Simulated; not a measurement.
# TeCe2O2, a composed functional: a self-consistent calculation at fixed positions

Program: an electronic-structure code (development build), plane waves with its own PAW datasets. The cell is strained, with displaced atoms. It was generated, and needn't be a real material.

## Input

Lengths are in Å, energies in eV and positions fractional. Keys for the starting density, mixing and convergence are left out.

```yaml
crystal:
  lattice:
    - [-0.04108, 3.947738, 0.0086]
    - [3.927871, -0.04108, -0.003162]
    - [1.948407, 1.939697, -6.373294]
  atoms:
    - { symbol: Te, position: [0.984342, 0.992904, 0.001394] }
    - { symbol: Ce, position: [0.347418, 0.357648, 0.307307] }
    - { symbol: Ce, position: [0.678727, 0.672395, 0.671847] }
    - { symbol: O, position: [0.254188, 0.754287, 0.504719] }
    - { symbol: O, position: [0.7536, 0.234518, 0.492663] }
kpoints:
  mp_grid: { grid: [3, 3, 2], shift: [0, 0, 0] }
magnetization:
  spin_polarized: false
scf:
  occupations: { method: fermi_dirac, width: 0.0179 }
hamiltonian:
  pseudopotentials: { kind: paw }
  xc:
    exchange: pbe
    correlation: pbe
    exx: { coeff: 0.105, omega: 0.15 }
basis:
  ecutwfc: 420
```

## Result

The hybrid ran on the mesh above. Its free energy and density were then corrected to a 5×5×3 mesh, by adding the change that a PBE run showed between the two meshes.

- Free energy: -21278.5069 eV per cell, -4255.7014 eV per atom (its zero depends on the PAW datasets)
- Valence electrons: 52
- k-points at the start of the run: 10
- Spin: not polarised

Electrons near each atom are the smooth valence density's integral over a sphere (radii in Å: Te 1.40, Ce 1.40, O 0.95). The spheres may overlap, only waves up to 11 Å⁻¹ are summed, and the values aren't ionic charges.

| Atom | Electrons |
|---|---|
| Te 1 | 14.22 |
| Ce 2 | 9.43 |
| Ce 3 | 9.51 |
| O 4 | 5.78 |
| O 5 | 5.79 |

Long-wave Fourier components of the smooth valence density, as the integral over the cell of the density times exp(-iG·r), in electrons:

| h k l | d, Å | Re | Im |
|---|---|---|---|
| 0 0 1 | 6.376 | -5.01 | -0.74 |
| 1 0 0 | 3.775 | 4.82 | 1.66 |
| 1 0 1 | 3.766 | 4.31 | 1.14 |
| 0 1 1 | 3.755 | 3.50 | 0.57 |
| 0 1 0 | 3.752 | 4.98 | 1.19 |
| 0 0 2 | 3.188 | 12.7 | -0.94 |
| 1 0 -1 | 2.899 | 17.3 | -0.29 |
| 0 1 2 | 2.887 | 18.8 | 0.64 |
| 1 0 2 | 2.886 | 16.8 | 1.15 |
| 0 1 -1 | 2.882 | 17.2 | -0.88 |
| 1 -1 0 | 2.813 | 8.33 | 1.09 |
| 1 1 1 | 2.755 | 7.87 | 0.13 |
| 1 -1 -1 | 2.578 | 13.0 | 0.09 |
| 1 -1 1 | 2.570 | 13.7 | -0.23 |

This state isn't known to be the ground state. Spin polarisation was switched off, and a magnetic state may lie much lower.
